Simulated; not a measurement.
# V2Zr2Si2, a composed functional: a self-consistent calculation at fixed positions

Program: an electronic-structure code (development build), plane waves with its own PAW datasets. The cell is disordered. It was generated, and needn't be a real material.

## Input

Lengths are in Å, energies in eV and positions fractional. Keys for the starting density, mixing and convergence are left out.

```yaml
crystal:
  lattice:
    - [4.712835, 0.612069, 0.737423]
    - [0.865685, 5.663896, 0.076684]
    - [1.278505, 0.259513, 4.404763]
  atoms:
    - { symbol: V, position: [0.487644, 0.578008, 0.76266] }
    - { symbol: V, position: [0.395366, 0.067808, 0.771065] }
    - { symbol: Zr, position: [0.997746, 0.174694, 0.433758] }
    - { symbol: Zr, position: [0.765075, 0.879142, 0.131976] }
    - { symbol: Si, position: [0.180878, 0.593694, 0.35355] }
    - { symbol: Si, position: [0.964768, 0.446287, 0.880818] }
kpoints:
  mp_grid: { grid: [4, 3, 4], shift: [0.0, 0.0, 0.0] }
magnetization:
  spin_polarized: false
scf:
  occupations: { method: cold, width: 0.1114 }
  lower_state_search: "off"
hamiltonian:
  pseudopotentials: { kind: paw }
  xc: { exchange: { pbe: 0.41, rpbe: 0.59 }, correlation: lda }
basis:
  ecutwfc: 420
```

## Result

- Free energy: -15645.1643 eV per cell, -2607.5274 eV per atom (its zero depends on the PAW datasets)
- Energy extrapolated to zero smearing: -15645.1640 eV per cell
- Valence electrons: 58
- k-points at the start of the run: 26
- Spin: not polarised

Electrons near each atom are the smooth valence density's integral over a sphere (radii in Å: V 1.40, Zr 1.40, Si 1.40). The spheres may overlap, only waves up to 11 Å⁻¹ are summed, and the values aren't ionic charges.

| Atom | Electrons |
|---|---|
| V 1 | 12.19 |
| V 2 | 12.27 |
| Zr 3 | 10.25 |
| Zr 4 | 10.15 |
| Si 5 | 3.45 |
| Si 6 | 3.79 |

Long-wave Fourier components of the smooth valence density, as its integral over the cell times exp(-iG·r), in electrons:

| h k l | d, Å | Re | Im |
|---|---|---|---|
| 0 1 0 | 5.508 | 6.56 | -0.66 |
| 1 0 0 | 4.206 | -6.31 | -0.27 |
| 0 0 1 | 4.154 | 0.49 | 10.8 |
| 1 0 1 | 3.864 | 3.28 | -14.9 |
| 1 1 0 | 3.848 | -3.08 | -6.08 |
| 1 1 1 | 3.565 | 1.73 | 7.53 |
| 0 1 -1 | 3.329 | -0.89 | 12.1 |
| 0 1 1 | 3.304 | 2.00 | 2.99 |
| 1 -1 0 | 2.995 | 8.15 | 7.04 |
| 1 -1 1 | 2.872 | 8.32 | -4.23 |
| 0 2 0 | 2.754 | 7.56 | -11.7 |
| 1 2 0 | 2.631 | -20.0 | 4.02 |
| 1 2 1 | 2.529 | -10.3 | -1.25 |
| 1 0 -1 | 2.485 | -12.8 | 17.4 |

This state isn't known to be the ground state.
